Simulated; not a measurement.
# Fe4MgIn, PBEsol: a self-consistent calculation at fixed positions

Program: an electronic-structure code (development build), plane waves with its own PAW datasets. The cell is a known structure type with other elements put in, at an estimated volume. It was generated, and needn't be a real material.

## Input

Lengths are in Å, energies in eV and positions fractional. Keys for the starting density, mixing and convergence are left out.

```yaml
crystal:
  lattice:
    - [0.0, 3.45171, 3.45171]
    - [3.45171, 0.0, 3.45171]
    - [3.45171, 3.45171, 0.0]
  atoms:
    - { symbol: Fe, position: [0.625, 0.625, 0.625] }
    - { symbol: Fe, position: [0.125, 0.625, 0.625] }
    - { symbol: Fe, position: [0.625, 0.625, 0.125] }
    - { symbol: Fe, position: [0.625, 0.125, 0.625] }
    - { symbol: Mg, position: [0.0, 0.0, 0.0] }
    - { symbol: In, position: [0.25, 0.25, 0.25] }
kpoints:
  mp_grid: { grid: [5, 5, 5], shift: [0.0, 0.0, 0.0] }
magnetization:
  spin_polarized: true
  magnetic_field: -4.47
scf:
  occupations: { method: fermi_dirac, width: 0.0436 }
hamiltonian:
  pseudopotentials: { kind: paw }
  xc: pbesol
basis:
  ecutwfc: 420
```

## Result

- Free energy: -25232.2963 eV per cell, -4205.3827 eV per atom (its zero depends on the PAW datasets)
- Energy extrapolated to zero smearing: -25232.2814 eV per cell
- Valence electrons: 87
- k-points at the start of the run: 10
- Spin: collinear
- Total spin moment of the cell: about -8.7 μB

Electrons near each atom are the smooth valence density's integral over a sphere (radii in Å: Fe 1.40, Mg 1.40, In 1.40). The spheres may overlap, only waves up to 11 Å⁻¹ are summed, and the values aren't ionic charges. The spin moments are the program's own, from other spheres that don't overlap.

| Atom | Electrons | Spin moment, μB |
|---|---|---|
| Fe 1 | 15.97 | -2.21 |
| Fe 2 | 15.97 | -2.21 |
| Fe 3 | 15.97 | -2.21 |
| Fe 4 | 15.97 | -2.21 |
| Mg 5 | 9.17 | 0.10 |
| In 6 | 11.65 | 0.07 |

Long-wave Fourier components of the smooth valence density, as its integral over the cell times exp(-iG·r), in electrons:

| h k l | d, Å | Re | Im |
|---|---|---|---|
| 0 0 1 | 3.986 | -10.5 | 9.22 |
| 0 1 0 | 3.986 | -10.5 | 9.22 |
| 1 0 0 | 3.986 | -10.5 | 9.22 |
| 1 1 1 | 3.986 | -10.5 | -9.22 |
| 0 1 1 | 3.452 | -0.91 | 0.00 |
| 1 0 1 | 3.452 | -0.91 | 0.00 |
| 1 1 0 | 3.452 | -0.91 | 0.00 |
| 0 1 -1 | 2.441 | 12.6 | 0.00 |
| 1 0 -1 | 2.441 | 12.6 | 0.00 |
| 1 1 2 | 2.441 | 12.6 | 0.00 |
| 1 2 1 | 2.441 | 12.6 | 0.00 |
| 1 -1 0 | 2.441 | 12.6 | 0.00 |
| 2 1 1 | 2.441 | 12.6 | 0.00 |
| 0 1 2 | 2.082 | 18.1 | 17.2 |

This state isn't known to be the ground state.
